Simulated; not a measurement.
# Tm8In2Ge8Ni4, RPBE: a self-consistent calculation at fixed positions

Program: an electronic-structure code (development build), plane waves with its own PAW datasets. The cell is a slab in vacuum. It was generated, and needn't be a real material.

## Input

Lengths are in Å, energies in eV and positions fractional. Keys for the starting density, mixing and convergence are left out.

```yaml
crystal:
  lattice:
    - [4.155956, 0.0, 0.0]
    - [0.134193, -7.090061, 0.0]
    - [0.0, 0.0, 26.583519]
  atoms:
    - { symbol: Tm, position: [0.32786, 0.40547, 0.012733] }
    - { symbol: Tm, position: [0.871054, 0.794985, 0.285044] }
    - { symbol: Tm, position: [0.413377, 0.760591, 0.110449] }
    - { symbol: Tm, position: [0.846779, 0.067636, 0.388883] }
    - { symbol: Tm, position: [0.96352, 0.303044, 0.25124] }
    - { symbol: Tm, position: [0.480735, 0.539068, 0.527862] }
    - { symbol: Tm, position: [0.383651, 0.268683, 0.146975] }
    - { symbol: Tm, position: [0.930761, 0.595718, 0.428314] }
    - { symbol: In, position: [0.92026, 0.061497, 0.06864] }
    - { symbol: In, position: [0.447974, 0.372505, 0.346275] }
    - { symbol: Ge, position: [0.902852, 0.915068, 0.179899] }
    - { symbol: Ge, position: [0.46041, 0.299481, 0.447826] }
    - { symbol: Ge, position: [0.342753, 0.528697, 0.229091] }
    - { symbol: Ge, position: [0.033433, 0.886971, 0.511428] }
    - { symbol: Ge, position: [0.89183, 0.490156, 0.105999] }
    - { symbol: Ge, position: [0.424786, 0.763443, 0.375647] }
    - { symbol: Ge, position: [0.836755, 0.688809, 0.028858] }
    - { symbol: Ge, position: [0.41765, 0.030518, 0.298504] }
    - { symbol: Ni, position: [0.866144, 0.593309, 0.191985] }
    - { symbol: Ni, position: [0.495235, 0.914814, 0.463163] }
    - { symbol: Ni, position: [0.389846, 0.906396, 0.214542] }
    - { symbol: Ni, position: [0.923571, 0.253492, 0.492578] }
kpoints:
  mp_grid: { grid: [4, 3, 1], shift: [0.5, 0.5, 0.0] }
magnetization:
  spin_polarized: false
scf:
  occupations: { method: fermi_dirac }
  lower_state_search: "off"
hamiltonian:
  pseudopotentials: { kind: paw }
  xc: rpbe
basis:
  ecutwfc: 420
```

## Result

- Free energy: -172389.0792 eV per cell, -7835.8672 eV per atom (its zero depends on the PAW datasets)
- Energy extrapolated to zero smearing: -172387.5611 eV per cell
- Valence electrons: 394
- k-points at the start of the run: 6
- Spin: not polarised

Electrons near each atom are the smooth valence density's integral over a sphere (radii in Å: Tm 1.40, In 1.40, Ge 1.40, Ni 1.38). The spheres may overlap, only waves up to 11 Å⁻¹ are summed, and the values aren't ionic charges.

| Atom | Electrons |
|---|---|
| Tm 1 | 20.85 |
| Tm 2 | 21.04 |
| Tm 3 | 20.98 |
| Tm 4 | 20.97 |
| Tm 5 | 21.13 |
| Tm 6 | 20.89 |
| Tm 7 | 20.94 |
| Tm 8 | 20.97 |
| In 9 | 11.47 |
| In 10 | 11.51 |
| Ge 11 | 13.26 |
| Ge 12 | 13.23 |
| Ge 13 | 13.38 |
| Ge 14 | 12.87 |
| Ge 15 | 13.22 |
| Ge 16 | 13.07 |
| Ge 17 | 12.96 |
| Ge 18 | 13.20 |
| Ni 19 | 18.03 |
| Ni 20 | 17.61 |
| Ni 21 | 17.89 |
| Ni 22 | 17.54 |

Long-wave Fourier components of the smooth valence density, as its integral over the cell times exp(-iG·r), in electrons:

| h k l | d, Å | Re | Im |
|---|---|---|---|
| 0 0 1 | 26.584 | -41.0 | -220 |
| 0 0 2 | 13.292 | 31.7 | -17.4 |
| 0 0 3 | 8.861 | -63.1 | -41.9 |
| 0 1 0 | 7.090 | -20.8 | 21.7 |
| 0 1 1 | 6.851 | -5.02 | -3.33 |
| 0 1 -1 | 6.851 | -38.9 | 8.30 |
| 0 0 4 | 6.646 | 51.4 | 23.4 |
| 0 1 2 | 6.256 | -16.8 | 16.9 |
| 0 1 -2 | 6.256 | -36.5 | -34.7 |
| 0 1 3 | 5.536 | 4.90 | -8.59 |
| 0 1 -3 | 5.536 | 6.81 | -2.26 |
| 0 0 5 | 5.317 | -2.82 | -34.0 |
| 0 1 4 | 4.849 | -15.2 | -5.53 |
| 0 1 -4 | 4.849 | -25.3 | -7.18 |

This state isn't known to be the ground state.
